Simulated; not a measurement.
# Pb3La, a composed functional: a self-consistent calculation at fixed positions

Program: an electronic-structure code (development build), plane waves with its own PAW datasets. The cell is a known structure type with other elements put in, at an estimated volume, with no exact symmetry. It was generated, and needn't be a real material.

## Input

Lengths are in Å, energies in eV and positions fractional. Keys for the starting density, mixing and convergence are left out.

```yaml
crystal:
  lattice:
    - [4.87038477, 0.00073642, -0.0029857]
    - [0.00073642, 4.86542995, 0.00183905]
    - [-0.0029857, 0.00183905, 4.87046782]
  atoms:
    - { symbol: Pb, position: [0.983426, 0.568377, 0.563558] }
    - { symbol: Pb, position: [0.55062, 0.961803, 0.483985] }
    - { symbol: Pb, position: [0.408522, 0.509751, 0.036805] }
    - { symbol: La, position: [0.951774, 0.054465, 0.972415] }
kpoints:
  mp_grid: { grid: [4, 4, 4], shift: [0.0, 0.5, 0.0] }
magnetization:
  spin_polarized: false
scf:
  occupations: { method: fermi_dirac }
  lower_state_search: "off"
hamiltonian:
  pseudopotentials: { kind: paw }
  xc: { exchange: { b88: 0.47, rpw86: 0.53 }, correlation: lyp }
basis:
  ecutwfc: 420
```

## Result

- Free energy: -42154.1846 eV per cell, -10538.5462 eV per atom (its zero depends on the PAW datasets)
- Energy extrapolated to zero smearing: -42154.1403 eV per cell
- Valence electrons: 53
- k-points at the start of the run: 32
- Spin: not polarised

Electrons near each atom are the smooth valence density's integral over a sphere (radii in Å: Pb 1.40, La 1.40). The spheres may overlap, only waves up to 11 Å⁻¹ are summed, and the values aren't ionic charges.

| Atom | Electrons |
|---|---|
| Pb 1 | 12.22 |
| Pb 2 | 12.20 |
| Pb 3 | 12.15 |
| La 4 | 8.33 |

Long-wave Fourier components of the smooth valence density, as its integral over the cell times exp(-iG·r), in electrons:

| h k l | d, Å | Re | Im |
|---|---|---|---|
| 0 0 1 | 4.870 | -3.08 | 1.89 |
| 1 0 0 | 4.870 | -1.70 | 0.79 |
| 0 1 0 | 4.865 | -3.33 | 5.26 |
| 1 0 -1 | 3.446 | -0.75 | -13.2 |
| 0 1 1 | 3.443 | -5.65 | -7.47 |
| 1 1 0 | 3.443 | -4.32 | 7.44 |
| 1 0 1 | 3.442 | -3.55 | 0.06 |
| 1 -1 0 | 3.442 | -3.87 | 8.21 |
| 0 1 -1 | 3.441 | -4.09 | -5.33 |
| 1 -1 -1 | 2.813 | 17.3 | 8.25 |
| 1 1 -1 | 2.812 | 22.4 | 3.24 |
| 1 1 1 | 2.811 | 22.4 | -2.03 |
| 1 -1 1 | 2.809 | 22.0 | 3.20 |
| 0 0 2 | 2.435 | 17.3 | -4.72 |

This state isn't known to be the ground state.
